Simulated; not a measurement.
# Ni2Ge2Sc, PBE: a self-consistent calculation at fixed positions

Program: an electronic-structure code (development build), plane waves with its own PAW datasets. The cell is a known structure type with other elements put in, then strained and with its atoms displaced. It was generated, and needn't be a real material.

## Input

Lengths are in Å, energies in eV and positions fractional. Keys for the starting density, mixing and convergence are left out.

```yaml
crystal:
  lattice:
    - [-0.000367, 3.789392, -0.001419]
    - [3.786703, -0.000367, -0.001037]
    - [1.894506, 1.896342, -4.885999]
  atoms:
    - { symbol: Ni, position: [0.744717, 0.246793, 0.503247] }
    - { symbol: Ni, position: [0.26746, 0.760713, 0.503424] }
    - { symbol: Ge, position: [0.364979, 0.383717, 0.26935] }
    - { symbol: Ge, position: [0.621942, 0.628599, 0.752872] }
    - { symbol: Sc, position: [0.998455, 0.011237, 0.006261] }
kpoints:
  mp_grid: { grid: [5, 5, 4], shift: [0.5, 0.5, 0.0] }
magnetization:
  spin_polarized: false
scf:
  occupations: { method: fermi_dirac }
  lower_state_search: "off"
hamiltonian:
  pseudopotentials: { kind: paw }
  xc: pbe
basis:
  ecutwfc: 420
```

## Result

- Free energy: -22407.6890 eV per cell, -4481.5378 eV per atom (its zero depends on the PAW datasets)
- Energy extrapolated to zero smearing: -22407.6307 eV per cell
- Valence electrons: 75
- k-points at the start of the run: 51
- Spin: not polarised

Electrons near each atom are the smooth valence density's integral over a sphere (radii in Å: Ni 1.38, Ge 1.40, Sc 1.40). The spheres may overlap, only waves up to 11 Å⁻¹ are summed, and the values aren't ionic charges.

| Atom | Electrons |
|---|---|
| Ni 1 | 18.30 |
| Ni 2 | 18.31 |
| Ge 3 | 13.74 |
| Ge 4 | 13.64 |
| Sc 5 | 9.56 |

Long-wave Fourier components of the smooth valence density, as its integral over the cell times exp(-iG·r), in electrons:

| h k l | d, Å | Re | Im |
|---|---|---|---|
| 0 0 1 | 4.885 | -24.8 | 0.42 |
| 1 0 1 | 3.534 | -5.19 | 0.08 |
| 1 0 0 | 3.532 | -9.52 | -0.45 |
| 0 1 1 | 3.531 | -7.97 | 0.77 |
| 0 1 0 | 3.530 | -6.72 | 0.05 |
| 1 -1 0 | 2.679 | -2.08 | 2.29 |
| 1 1 1 | 2.678 | -1.82 | 0.33 |
| 1 0 2 | 2.471 | 16.4 | -1.50 |
| 0 1 2 | 2.470 | 19.5 | -3.25 |
| 1 0 -1 | 2.469 | 19.8 | 1.67 |
| 0 1 -1 | 2.468 | 16.7 | 0.23 |
| 0 0 2 | 2.442 | 12.6 | 0.95 |
| 1 1 2 | 2.349 | 26.6 | -2.90 |
| 1 -1 1 | 2.349 | 28.3 | -0.65 |

This state isn't known to be the ground state.
